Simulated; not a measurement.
# GeH2La2, r2SCAN: a self-consistent calculation at fixed positions

Program: an electronic-structure code (development build), plane waves with its own PAW datasets. The cell is a known structure type with other elements put in, at an estimated volume. It was generated, and needn't be a real material.

## Input

Lengths are in Å, energies in eV and positions fractional. Keys for the starting density, mixing and convergence are left out.

```yaml
crystal:
  lattice:
    - [3.693072, 0.0, 0.0]
    - [-1.846536, 3.198295, 0.0]
    - [0.0, 0.0, 9.017368]
  atoms:
    - { symbol: Ge, position: [0.0, 0.0, 0.5] }
    - { symbol: H, position: [0.3333, 0.6667, 0.84441] }
    - { symbol: H, position: [0.6667, 0.3333, 0.15559] }
    - { symbol: La, position: [0.3333, 0.6667, 0.34534] }
    - { symbol: La, position: [0.6667, 0.3333, 0.65466] }
kpoints:
  mp_grid: { grid: [6, 6, 2], shift: [0.0, 0.0, 0.0] }
magnetization:
  spin_polarized: false
scf:
  occupations: { method: gaussian, width: 0.0169 }
  lower_state_search: "off"
hamiltonian:
  pseudopotentials: { kind: paw }
  xc: r2scan
basis:
  ecutwfc: 500
```

## Result

- Free energy: -16860.0312 eV per cell, -3372.0062 eV per atom (its zero depends on the PAW datasets)
- Energy extrapolated to zero smearing: -16860.0298 eV per cell
- Valence electrons: 38
- k-points at the start of the run: 26
- Spin: not polarised

Electrons near each atom are the smooth valence density's integral over a sphere (radii in Å: Ge 1.40, H 0.66, La 1.40). The spheres may overlap, only waves up to 11 Å⁻¹ are summed, and the values aren't ionic charges.

| Atom | Electrons |
|---|---|
| Ge 1 | 14.21 |
| H 2 | 0.58 |
| H 3 | 0.58 |
| La 4 | 8.60 |
| La 5 | 8.60 |

Long-wave Fourier components of the smooth valence density, as its integral over the cell times exp(-iG·r), in electrons:

| h k l | d, Å | Re | Im |
|---|---|---|---|
| 0 0 1 | 9.017 | -23.1 | 0.00 |
| 0 0 2 | 4.509 | 6.49 | 0.00 |
| 0 1 0 | 3.198 | 4.86 | 0.00 |
| 1 0 0 | 3.198 | 4.86 | 0.00 |
| 1 -1 0 | 3.198 | 4.86 | 0.00 |
| 0 1 1 | 3.014 | -3.29 | 0.00 |
| 0 1 -1 | 3.014 | -12.6 | 0.00 |
| 1 0 1 | 3.014 | -12.6 | 0.00 |
| 1 0 -1 | 3.014 | -3.29 | 0.00 |
| 1 -1 1 | 3.014 | -3.29 | 0.00 |
| 1 -1 -1 | 3.014 | -12.6 | 0.00 |
| 0 0 3 | 3.006 | -3.39 | 0.00 |
| 0 1 2 | 2.609 | 4.42 | 0.00 |
| 0 1 -2 | 2.609 | 16.5 | 0.00 |

This state isn't known to be the ground state.
